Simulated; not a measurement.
# SrPt3Al2, PBE: a self-consistent calculation at fixed positions

Program: an electronic-structure code (development build), plane waves with its own PAW datasets. The cell is disordered. It was generated, and needn't be a real material.

## Input

Lengths are in Å, energies in eV and positions fractional. Keys for the starting density, mixing and convergence are left out.

```yaml
crystal:
  lattice:
    - [4.584261, -0.355575, 0.518799]
    - [0.155795, 4.576483, 0.356443]
    - [-0.229962, 0.58649, 5.20245]
  atoms:
    - { symbol: Sr, position: [0.723373, 0.310949, 0.375252] }
    - { symbol: Pt, position: [0.642408, 0.964641, 0.981397] }
    - { symbol: Pt, position: [0.155307, 0.196023, 0.954675] }
    - { symbol: Pt, position: [0.233571, 0.62079, 0.561872] }
    - { symbol: Al, position: [0.755698, 0.515485, 0.833797] }
    - { symbol: Al, position: [0.174864, 0.671844, 0.074609] }
kpoints:
  mp_grid: { grid: [4, 4, 4], shift: [0.0, 0.5, 0.5] }
magnetization:
  spin_polarized: false
scf:
  occupations: { method: fermi_dirac, width: 0.0152 }
  lower_state_search: "off"
hamiltonian:
  pseudopotentials: { kind: paw }
  xc: pbe
basis:
  ecutwfc: 420
```

## Result

- Free energy: -42190.0051 eV per cell, -7031.6675 eV per atom (its zero depends on the PAW datasets)
- Energy extrapolated to zero smearing: -42190.0041 eV per cell
- Valence electrons: 70
- k-points at the start of the run: 32
- Spin: not polarised

Electrons near each atom are the smooth valence density's integral over a sphere (radii in Å: Sr 1.40, Pt 1.40, Al 1.40). The spheres may overlap, only waves up to 11 Å⁻¹ are summed, and the values aren't ionic charges.

| Atom | Electrons |
|---|---|
| Sr 1 | 8.29 |
| Pt 2 | 17.35 |
| Pt 3 | 17.43 |
| Pt 4 | 17.09 |
| Al 5 | 2.71 |
| Al 6 | 2.79 |

Long-wave Fourier components of the smooth valence density, as its integral over the cell times exp(-iG·r), in electrons:

| h k l | d, Å | Re | Im |
|---|---|---|---|
| 0 0 1 | 5.136 | 12.6 | 7.15 |
| 1 0 0 | 4.614 | 0.20 | -8.12 |
| 0 1 0 | 4.507 | 3.63 | -5.33 |
| 0 1 1 | 3.759 | 22.2 | -12.4 |
| 1 0 1 | 3.553 | 7.95 | 9.19 |
| 1 0 -1 | 3.324 | -9.96 | 5.00 |
| 1 -1 0 | 3.301 | -7.85 | 17.9 |
| 1 1 0 | 3.152 | -3.75 | 5.82 |
| 0 1 -1 | 3.108 | 25.9 | -11.3 |
| 1 1 1 | 2.929 | -24.9 | -12.3 |
| 1 -1 -1 | 2.900 | 20.5 | 4.94 |
| 1 -1 1 | 2.669 | 8.33 | 8.35 |
| 0 0 2 | 2.568 | 23.3 | 4.35 |
| 1 1 -1 | 2.496 | -17.7 | -4.60 |

This state isn't known to be the ground state.
